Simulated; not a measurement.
# Al5Ir5, a composed functional: a self-consistent calculation at fixed positions

Program: an electronic-structure code (development build), plane waves with its own PAW datasets. The cell is a slab in vacuum. It was generated, and needn't be a real material.

## Input

Lengths are in Å, energies in eV and positions fractional. Keys for the starting density, mixing and convergence are left out.

```yaml
crystal:
  lattice:
    - [3.059505, 0.0, 0.0]
    - [-0.16941, 2.899194, 0.0]
    - [0.0, 0.0, 25.155665]
  atoms:
    - { symbol: Al, position: [0.950887, 0.968035, 0.09121] }
    - { symbol: Al, position: [0.922756, 0.952096, 0.204409] }
    - { symbol: Al, position: [0.848647, 0.962331, 0.322605] }
    - { symbol: Al, position: [0.660508, 0.950966, 0.440304] }
    - { symbol: Al, position: [0.666724, 0.965074, 0.555129] }
    - { symbol: Ir, position: [0.478635, 0.484218, 0.035377] }
    - { symbol: Ir, position: [0.439625, 0.527277, 0.14506] }
    - { symbol: Ir, position: [0.352508, 0.5127, 0.261012] }
    - { symbol: Ir, position: [0.273477, 0.471212, 0.382421] }
    - { symbol: Ir, position: [0.205543, 0.48173, 0.499555] }
kpoints:
  mp_grid: { grid: [6, 6, 1], shift: [0.5, 0.0, 0.0] }
magnetization:
  spin_polarized: false
scf:
  occupations: { method: fermi_dirac }
  lower_state_search: "off"
hamiltonian:
  pseudopotentials: { kind: paw }
  xc: { exchange: { pbe: 0.66, rpw86: 0.34 }, correlation: pbe }
basis:
  ecutwfc: 420
```

## Result

- Free energy: -62517.0618 eV per cell, -6251.7062 eV per atom (its zero depends on the PAW datasets)
- Energy extrapolated to zero smearing: -62516.9766 eV per cell
- Valence electrons: 100
- k-points at the start of the run: 18
- Spin: not polarised

Electrons near each atom are the smooth valence density's integral over a sphere (radii in Å: Al 1.40, Ir 1.40). The spheres may overlap, only waves up to 11 Å⁻¹ are summed, and the values aren't ionic charges.

| Atom | Electrons |
|---|---|
| Al 1 | 3.13 |
| Al 2 | 3.03 |
| Al 3 | 2.80 |
| Al 4 | 3.02 |
| Al 5 | 2.37 |
| Ir 6 | 15.95 |
| Ir 7 | 16.42 |
| Ir 8 | 16.31 |
| Ir 9 | 16.35 |
| Ir 10 | 16.35 |

Long-wave Fourier components of the smooth valence density, as its integral over the cell times exp(-iG·r), in electrons:

| h k l | d, Å | Re | Im |
|---|---|---|---|
| 0 0 1 | 25.156 | -7.19 | -52.4 |
| 0 0 2 | 12.578 | 13.7 | -5.94 |
| 0 0 3 | 8.385 | -7.23 | -13.8 |
| 0 0 4 | 6.289 | 10.5 | -7.18 |
| 0 0 5 | 5.031 | -3.33 | -4.34 |
| 0 0 6 | 4.193 | 7.95 | -10.7 |
| 0 0 7 | 3.594 | 0.18 | 7.31 |
| 0 0 8 | 3.144 | 29.9 | -27.0 |
| 1 0 0 | 3.054 | -23.4 | -31.3 |
| 1 0 1 | 3.032 | -32.9 | 28.9 |
| 1 0 -1 | 3.032 | 1.61 | -2.34 |
| 1 0 2 | 2.968 | 7.82 | 7.72 |
| 1 0 -2 | 2.968 | -5.45 | -12.9 |
| 0 1 0 | 2.899 | -45.5 | -0.63 |

This state isn't known to be the ground state.
